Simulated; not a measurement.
# RbO2Yb, r2SCAN: a self-consistent calculation at fixed positions

Program: an electronic-structure code (development build), plane waves with its own PAW datasets. The cell is disordered. It was generated, and needn't be a real material.

## Input

Lengths are in Å, energies in eV and positions fractional. Keys for the starting density, mixing and convergence are left out.

```yaml
crystal:
  lattice:
    - [3.964744, 0.315728, 0.61836]
    - [-0.375993, 4.086925, 0.443308]
    - [-0.79059, -0.414133, 4.270716]
  atoms:
    - { symbol: Rb, position: [0.789092, 0.773454, 0.099914] }
    - { symbol: O, position: [0.933649, 0.504161, 0.606303] }
    - { symbol: O, position: [0.536725, 0.561348, 0.616041] }
    - { symbol: Yb, position: [0.285133, 0.065507, 0.59316] }
kpoints:
  mp_grid: { grid: [5, 4, 4], shift: [0.0, 0.0, 0.0] }
magnetization:
  spin_polarized: false
scf:
  occupations: { method: fermi_dirac }
  lower_state_search: standard
hamiltonian:
  pseudopotentials: { kind: paw }
  xc: r2scan
basis:
  ecutwfc: 500
```

## Result

- Free energy: -18219.2565 eV per cell, -4554.8141 eV per atom (its zero depends on the PAW datasets)
- Energy extrapolated to zero smearing: -18219.2193 eV per cell
- Valence electrons: 45
- k-points at the start of the run: 42
- Spin: not polarised

Electrons near each atom are the smooth valence density's integral over a sphere (radii in Å: Rb 1.40, O 0.95, Yb 1.40). The spheres may overlap, only waves up to 11 Å⁻¹ are summed, and the values aren't ionic charges.

| Atom | Electrons |
|---|---|
| Rb 1 | 7.64 |
| O 2 | 5.61 |
| O 3 | 5.65 |
| Yb 4 | 22.17 |

Long-wave Fourier components of the smooth valence density, as the integral over the cell of the density times exp(-iG·r), in electrons:

| h k l | d, Å | Re | Im |
|---|---|---|---|
| 0 0 1 | 4.359 | -19.5 | 14.0 |
| 0 1 0 | 4.126 | 8.32 | 0.11 |
| 1 0 0 | 4.022 | -3.10 | -10.0 |
| 0 1 1 | 3.039 | -0.61 | 10.0 |
| 1 0 -1 | 3.010 | -5.68 | 17.6 |
| 0 1 -1 | 2.956 | -10.3 | 4.89 |
| 1 0 1 | 2.905 | 13.1 | 11.4 |
| 1 1 0 | 2.888 | -13.7 | -15.7 |
| 1 -1 0 | 2.873 | 7.33 | -17.3 |
| 1 -1 -1 | 2.450 | -8.07 | 12.3 |
| 1 1 -1 | 2.414 | -4.09 | 16.4 |
| 1 1 1 | 2.401 | 14.5 | 10.0 |
| 1 -1 1 | 2.350 | 7.92 | 12.1 |
| 0 0 2 | 2.179 | 6.95 | -20.6 |

This state isn't known to be the ground state.
